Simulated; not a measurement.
# Lu2Ge2Au2, PBE: a self-consistent calculation at fixed positions

Program: an electronic-structure code (development build), plane waves with its own PAW datasets. The cell is a known structure type with other elements put in, then strained and with its atoms displaced. It was generated, and needn't be a real material.

## Input

Lengths are in Å, energies in eV and positions fractional. Keys for the starting density, mixing and convergence are left out.

```yaml
crystal:
  lattice:
    - [2.231999, 3.882821, 0.005862]
    - [-2.26348, 3.900997, 0.002468]
    - [0.005394, 0.007642, 7.135775]
  atoms:
    - { symbol: Lu, position: [0.961188, 0.038317, 0.971937] }
    - { symbol: Lu, position: [0.050484, 0.980733, 0.554663] }
    - { symbol: Ge, position: [0.30038, 0.411853, 0.279157] }
    - { symbol: Ge, position: [0.628558, 0.712672, 0.817937] }
    - { symbol: Au, position: [0.373949, 0.321855, 0.68987] }
    - { symbol: Au, position: [0.69826, 0.687335, 0.204817] }
kpoints:
  mp_grid: { grid: [5, 5, 3], shift: [0.5, 0.0, 0.5] }
magnetization:
  spin_polarized: false
scf:
  occupations: { method: methfessel_paxton, width: 0.1264 }
  lower_state_search: "off"
hamiltonian:
  pseudopotentials: { kind: paw }
  xc: pbe
basis:
  ecutwfc: 420
```

## Result

- Free energy: -64356.4769 eV per cell, -10726.0795 eV per atom (its zero depends on the PAW datasets)
- Energy extrapolated to zero smearing: -64356.4778 eV per cell
- Valence electrons: 116
- k-points at the start of the run: 38
- Spin: not polarised

Electrons near each atom are the smooth valence density's integral over a sphere (radii in Å: Lu 1.40, Ge 1.40, Au 1.40). The spheres may overlap, only waves up to 11 Å⁻¹ are summed, and the values aren't ionic charges.

| Atom | Electrons |
|---|---|
| Lu 1 | 22.91 |
| Lu 2 | 22.96 |
| Ge 3 | 12.98 |
| Ge 4 | 13.16 |
| Au 5 | 18.07 |
| Au 6 | 17.98 |

Long-wave Fourier components of the smooth valence density, as the integral over the cell of the density times exp(-iG·r), in electrons:

| h k l | d, Å | Re | Im |
|---|---|---|---|
| 0 0 1 | 7.136 | 2.44 | 10.3 |
| 0 1 0 | 3.906 | 14.8 | 3.01 |
| 1 1 0 | 3.892 | 14.7 | 1.71 |
| 1 0 0 | 3.879 | 12.0 | -0.52 |
| 0 0 2 | 3.568 | -5.73 | -10.0 |
| 0 1 -1 | 3.427 | -6.13 | -8.90 |
| 0 1 1 | 3.426 | 9.57 | 21.8 |
| 1 1 1 | 3.420 | -2.43 | 3.03 |
| 1 1 -1 | 3.414 | -1.41 | -20.9 |
| 1 0 1 | 3.412 | 6.00 | 22.8 |
| 1 0 -1 | 3.405 | -4.08 | 20.3 |
| 0 1 -2 | 2.635 | 45.1 | -0.87 |
| 0 1 2 | 2.634 | 37.8 | -8.40 |
| 1 1 2 | 2.633 | 44.4 | -9.08 |

This state isn't known to be the ground state.
